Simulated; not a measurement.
# ReBa2Sb2, r2SCAN: a self-consistent calculation at fixed positions

Program: an electronic-structure code (development build), plane waves with its own PAW datasets. The cell is a known structure type with other elements put in, at an estimated volume. It was generated, and needn't be a real material.

## Input

Lengths are in Å, energies in eV and positions fractional. Keys for the starting density, mixing and convergence are left out.

```yaml
crystal:
  lattice:
    - [-2.30985087, 3.69751194, 4.76148879]
    - [4.61970174, 0.0, 0.0]
    - [2.30985087, 3.69751194, -4.76148879]
  atoms:
    - { symbol: Re, position: [0.0, 0.0, 0.0] }
    - { symbol: Ba, position: [0.72021, 0.22021, 0.27979] }
    - { symbol: Ba, position: [0.27979, 0.77979, 0.72021] }
    - { symbol: Sb, position: [0.7016, 0.5, 0.7016] }
    - { symbol: Sb, position: [0.2984, 0.5, 0.2984] }
kpoints:
  mp_grid: { grid: [3, 4, 3], shift: [0.5, 0.5, 0.5] }
magnetization:
  spin_polarized: false
scf:
  occupations: { method: gaussian, width: 0.0187 }
  lower_state_search: "off"
hamiltonian:
  pseudopotentials: { kind: paw }
  xc: r2scan
basis:
  ecutwfc: 500
```

## Result

- Free energy: -35807.5340 eV per cell, -7161.5068 eV per atom (its zero depends on the PAW datasets)
- Energy extrapolated to zero smearing: -35807.5333 eV per cell
- Valence electrons: 65
- k-points at the start of the run: 12
- Spin: not polarised

Electrons near each atom are the smooth valence density's integral over a sphere (radii in Å: Re 1.40, Ba 1.40, Sb 1.40). The spheres may overlap, only waves up to 11 Å⁻¹ are summed, and the values aren't ionic charges.

| Atom | Electrons |
|---|---|
| Re 1 | 13.17 |
| Ba 2 | 7.40 |
| Ba 3 | 7.40 |
| Sb 4 | 13.16 |
| Sb 5 | 13.16 |

Long-wave Fourier components of the smooth valence density, as its integral over the cell times exp(-iG·r), in electrons:

| h k l | d, Å | Re | Im |
|---|---|---|---|
| 0 0 1 | 5.841 | 2.40 | 0.00 |
| 1 0 0 | 5.841 | 2.40 | 0.00 |
| 1 0 -1 | 4.761 | 23.8 | 0.00 |
| 0 1 0 | 4.156 | -9.48 | 0.00 |
| 1 -1 -1 | 4.156 | -9.49 | 0.00 |
| 0 1 1 | 3.918 | 6.75 | 0.00 |
| 1 -1 0 | 3.918 | 6.75 | 0.00 |
| 1 0 1 | 3.697 | 2.34 | 0.00 |
| 0 1 -1 | 3.025 | 20.0 | 0.00 |
| 1 1 0 | 3.025 | 20.0 | 0.00 |
| 1 -1 -2 | 3.025 | 20.0 | 0.00 |
| 2 -1 -1 | 3.025 | 20.0 | 0.00 |
| 0 0 2 | 2.920 | -12.4 | 0.00 |
| 2 0 0 | 2.920 | -12.4 | 0.00 |

This state isn't known to be the ground state.
